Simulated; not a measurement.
# Sn4Hg4La2, r2SCAN: a self-consistent calculation at fixed positions

Program: an electronic-structure code (development build), plane waves with its own PAW datasets. The cell is a known structure type with other elements put in, then strained and with its atoms displaced. It was generated, and needn't be a real material.

## Input

Lengths are in Å, energies in eV and positions fractional. Keys for the starting density, mixing and convergence are left out.

```yaml
crystal:
  lattice:
    - [4.693957, 0.016835, -0.023549]
    - [0.016835, 4.79822, 0.076544]
    - [-0.055439, 0.180196, 11.120618]
  atoms:
    - { symbol: Sn, position: [0.984418, 0.5554, 0.857981] }
    - { symbol: Sn, position: [0.466367, 0.006296, 0.12599] }
    - { symbol: Hg, position: [0.061091, 0.505111, 0.627969] }
    - { symbol: Hg, position: [0.47603, 0.938311, 0.326753] }
    - { symbol: La, position: [0.001551, 0.512496, 0.25828] }
    - { symbol: La, position: [0.493887, 0.94712, 0.77047] }
    - { symbol: Sn, position: [0.949416, 0.977147, 0.483923] }
    - { symbol: Sn, position: [0.53476, 0.592987, 0.50593] }
    - { symbol: Hg, position: [0.957823, 0.012647, 0.993818] }
    - { symbol: Hg, position: [0.539071, 0.496343, 0.956293] }
kpoints:
  mp_grid: { grid: [4, 4, 2], shift: [0.5, 0.5, 0.5] }
magnetization:
  spin_polarized: false
scf:
  occupations: { method: gaussian, width: 0.0609 }
  lower_state_search: "off"
hamiltonian:
  pseudopotentials: { kind: paw }
  xc: r2scan
basis:
  ecutwfc: 500
```

## Result

- Free energy: -91993.8156 eV per cell, -9199.3816 eV per atom (its zero depends on the PAW datasets)
- Energy extrapolated to zero smearing: -91993.8121 eV per cell
- Valence electrons: 158
- k-points at the start of the run: 16
- Spin: not polarised

Electrons near each atom are the smooth valence density's integral over a sphere (radii in Å: Sn 1.40, Hg 1.40, La 1.40). The spheres may overlap, only waves up to 11 Å⁻¹ are summed, and the values aren't ionic charges.

| Atom | Electrons |
|---|---|
| Sn 1 | 12.68 |
| Sn 2 | 12.67 |
| Hg 3 | 18.86 |
| Hg 4 | 19.11 |
| La 5 | 8.15 |
| La 6 | 8.22 |
| Sn 7 | 12.37 |
| Sn 8 | 12.50 |
| Hg 9 | 18.81 |
| Hg 10 | 18.93 |

Long-wave Fourier components of the smooth valence density, as its integral over the cell times exp(-iG·r), in electrons:

| h k l | d, Å | Re | Im |
|---|---|---|---|
| 0 0 1 | 11.116 | 7.36 | 2.75 |
| 0 0 2 | 5.558 | 26.6 | 11.3 |
| 0 1 0 | 4.796 | 0.79 | 18.9 |
| 1 0 0 | 4.694 | -1.21 | 3.87 |
| 0 1 1 | 4.456 | 5.77 | -42.2 |
| 0 1 -1 | 4.353 | 5.19 | 22.4 |
| 1 0 -1 | 4.340 | -2.94 | -15.7 |
| 1 0 1 | 4.308 | -4.91 | 28.6 |
| 0 0 3 | 3.705 | 14.2 | 20.0 |
| 0 1 2 | 3.690 | -9.22 | 3.01 |
| 1 0 -2 | 3.604 | 16.0 | 24.0 |
| 0 1 -2 | 3.575 | 6.08 | -4.64 |
| 1 0 2 | 3.568 | -1.89 | 2.18 |
| 1 1 0 | 3.367 | -9.65 | -5.07 |

This state isn't known to be the ground state.
